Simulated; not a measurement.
# O5NdKCo2, r2SCAN: a self-consistent calculation at fixed positions

Program: an electronic-structure code (development build), plane waves with its own PAW datasets. The cell is a known structure type with other elements put in, at an estimated volume. It was generated, and needn't be a real material.

## Input

Lengths are in Å, energies in eV and positions fractional. Keys for the starting density, mixing and convergence are left out.

```yaml
crystal:
  lattice:
    - [4.023551, 0.0, 0.0]
    - [0.0, 3.992564, 0.0]
    - [0.0, 0.0, 7.651937]
  atoms:
    - { symbol: O, position: [0.0, 0.0, 0.5] }
    - { symbol: O, position: [0.5, 0.0, 0.1971] }
    - { symbol: O, position: [0.5, 0.0, 0.8029] }
    - { symbol: O, position: [0.0, 0.5, 0.1982] }
    - { symbol: O, position: [0.0, 0.5, 0.8018] }
    - { symbol: Nd, position: [0.5, 0.5, 0.0] }
    - { symbol: K, position: [0.5, 0.5, 0.5] }
    - { symbol: Co, position: [0.0, 0.0, 0.2456] }
    - { symbol: Co, position: [0.0, 0.0, 0.7544] }
kpoints:
  mp_grid: { grid: [5, 5, 3], shift: [0.0, 0.5, 0.5] }
magnetization:
  spin_polarized: false
scf:
  occupations: { method: fermi_dirac }
  lower_state_search: standard
hamiltonian:
  pseudopotentials: { kind: paw }
  xc: r2scan
basis:
  ecutwfc: 500
```

## Result

- Free energy: -21993.4656 eV per cell, -2443.7184 eV per atom (its zero depends on the PAW datasets)
- Energy extrapolated to zero smearing: -21993.1975 eV per cell
- Valence electrons: 87
- k-points at the start of the run: 18
- Spin: not polarised

Electrons near each atom are the smooth valence density's integral over a sphere (radii in Å: O 0.95, Nd 1.40, K 1.40, Co 1.39). The spheres may overlap, only waves up to 11 Å⁻¹ are summed, and the values aren't ionic charges.

| Atom | Electrons |
|---|---|
| O 1 | 5.56 |
| O 2 | 5.62 |
| O 3 | 5.62 |
| O 4 | 5.62 |
| O 5 | 5.62 |
| Nd 6 | 11.32 |
| K 7 | 7.82 |
| Co 8 | 16.69 |
| Co 9 | 16.69 |

Long-wave Fourier components of the smooth valence density, as its integral over the cell times exp(-iG·r), in electrons:

| h k l | d, Å | Re | Im |
|---|---|---|---|
| 0 0 1 | 7.652 | 6.54 | 0.00 |
| 1 0 0 | 4.024 | 18.1 | 0.00 |
| 0 1 0 | 3.993 | 18.1 | 0.00 |
| 0 0 2 | 3.826 | -24.0 | 0.00 |
| 1 0 1 | 3.561 | -6.33 | 0.00 |
| 1 0 -1 | 3.561 | -6.33 | 0.00 |
| 0 1 1 | 3.540 | -6.16 | 0.00 |
| 0 1 -1 | 3.540 | -6.16 | 0.00 |
| 1 1 0 | 2.834 | 21.9 | 0.00 |
| 1 -1 0 | 2.834 | 21.9 | 0.00 |
| 1 0 2 | 2.773 | -30.2 | 0.00 |
| 1 0 -2 | 2.773 | -30.2 | 0.00 |
| 0 1 2 | 2.762 | -30.0 | 0.00 |
| 0 1 -2 | 2.762 | -30.0 | 0.00 |

This state isn't known to be the ground state.
